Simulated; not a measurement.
# LuHg, PBE: a self-consistent calculation at fixed positions

Program: an electronic-structure code (development build), plane waves with its own PAW datasets. The cell is a known structure type with other elements put in, at an estimated volume. It was generated, and needn't be a real material.

## Input

Lengths are in Å, energies in eV and positions fractional. Keys for the starting density, mixing and convergence are left out.

```yaml
crystal:
  lattice:
    - [3.866723, 0.0, 0.0]
    - [0.0, 3.866723, 0.0]
    - [0.0, 0.0, 3.866723]
  atoms:
    - { symbol: Lu, position: [0.0, 0.0, 0.0] }
    - { symbol: Hg, position: [0.5, 0.5, 0.5] }
kpoints:
  mp_grid: { grid: [5, 5, 5], shift: [0.5, 0.5, 0.5] }
magnetization:
  spin_polarized: false
scf:
  occupations: { method: fermi_dirac }
  lower_state_search: "off"
hamiltonian:
  pseudopotentials: { kind: paw }
  xc: pbe
basis:
  ecutwfc: 420
```

## Result

- Free energy: -28546.5319 eV per cell, -14273.2660 eV per atom (its zero depends on the PAW datasets)
- Energy extrapolated to zero smearing: -28546.5074 eV per cell
- Valence electrons: 45
- k-points at the start of the run: 10
- Spin: not polarised

Electrons near each atom are the smooth valence density's integral over a sphere (radii in Å: Lu 1.40, Hg 1.40). The spheres may overlap, only waves up to 11 Å⁻¹ are summed, and the values aren't ionic charges.

| Atom | Electrons |
|---|---|
| Lu 1 | 22.62 |
| Hg 2 | 18.55 |

Long-wave Fourier components of the smooth valence density, as its integral over the cell times exp(-iG·r), in electrons:

| h k l | d, Å | Re | Im |
|---|---|---|---|
| 0 0 1 | 3.867 | 4.43 | 0.00 |
| 0 1 0 | 3.867 | 4.43 | 0.00 |
| 1 0 0 | 3.867 | 4.43 | 0.00 |
| 0 1 1 | 2.734 | 27.6 | 0.00 |
| 0 1 -1 | 2.734 | 27.6 | 0.00 |
| 1 0 1 | 2.734 | 27.6 | 0.00 |
| 1 0 -1 | 2.734 | 27.6 | 0.00 |
| 1 1 0 | 2.734 | 27.6 | 0.00 |
| 1 -1 0 | 2.734 | 27.6 | 0.00 |
| 1 1 1 | 2.232 | 4.99 | 0.00 |
| 1 1 -1 | 2.232 | 4.99 | 0.00 |
| 1 -1 1 | 2.232 | 4.99 | 0.00 |
| 1 -1 -1 | 2.232 | 4.99 | 0.00 |
| 0 0 2 | 1.933 | 19.4 | 0.00 |

This state isn't known to be the ground state.
